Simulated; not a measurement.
# HgO2Rb2, PBE with spin-orbit coupling: a self-consistent calculation at fixed positions

Program: an electronic-structure code (development build), plane waves with its own PAW datasets. The cell is strained, with displaced atoms. It was generated, and needn't be a real material.

## Input

Lengths are in Å, energies in eV and positions fractional. Keys for the starting density, mixing and convergence are left out.

```yaml
crystal:
  lattice:
    - [0.106256, 4.300239, -0.021042]
    - [4.078055, 0.106256, -0.050879]
    - [2.179672, 2.239442, -7.021296]
  atoms:
    - { symbol: Hg, position: [0.990518, 0.963732, 0.002283] }
    - { symbol: O, position: [0.151499, 0.122423, 0.72166] }
    - { symbol: O, position: [0.841304, 0.871414, 0.281728] }
    - { symbol: Rb, position: [0.328798, 0.343615, 0.328832] }
    - { symbol: Rb, position: [0.66936, 0.666533, 0.659059] }
kpoints:
  mp_grid: { grid: [5, 5, 3], shift: [0.0, 0.5, 0.5] }
magnetization:
  noncollinear: true
  spin_orbit: true
scf:
  occupations: { method: fermi_dirac, width: 0.0127 }
hamiltonian:
  pseudopotentials: { kind: paw_fr }
  xc: pbe
basis:
  ecutwfc: 420
```

## Result

- Free energy: -21524.8866 eV per cell, -4304.9773 eV per atom (its zero depends on the PAW datasets)
- Energy extrapolated to zero smearing: -21524.8866 eV per cell
- Valence electrons: 50
- k-points at the start of the run: 38
- Spin: spinor wavefunctions, with every site's spin moment under 0.01 μB

Electrons near each atom are the smooth valence density's integral over a sphere (radii in Å: Hg 1.40, O 0.95, Rb 1.40). The spheres may overlap, only waves up to 11 Å⁻¹ are summed, and the values aren't ionic charges.

| Atom | Electrons |
|---|---|
| Hg 1 | 18.90 |
| O 2 | 5.58 |
| O 3 | 5.59 |
| Rb 4 | 7.49 |
| Rb 5 | 7.49 |

Long-wave Fourier components of the smooth valence density, as the integral over the cell of the density times exp(-iG·r), in electrons:

| h k l | d, Å | Re | Im |
|---|---|---|---|
| 0 0 1 | 6.984 | 8.16 | -0.52 |
| 1 0 1 | 4.117 | 16.9 | 0.52 |
| 1 0 0 | 4.096 | 15.7 | 1.02 |
| 0 1 1 | 3.937 | 15.4 | 3.18 |
| 0 1 0 | 3.885 | 16.0 | 3.69 |
| 0 0 2 | 3.492 | -0.36 | -0.57 |
| 1 0 2 | 3.172 | 14.1 | 1.12 |
| 1 0 -1 | 3.143 | 13.1 | 0.39 |
| 0 1 2 | 3.104 | 12.7 | 2.95 |
| 1 1 1 | 3.033 | 29.6 | 3.78 |
| 0 1 -1 | 3.029 | 13.1 | 2.20 |
| 1 -1 0 | 2.884 | 28.3 | -1.69 |
| 1 1 2 | 2.808 | 5.68 | 2.75 |
| 1 1 0 | 2.757 | 5.72 | 3.29 |

This state isn't known to be the ground state.
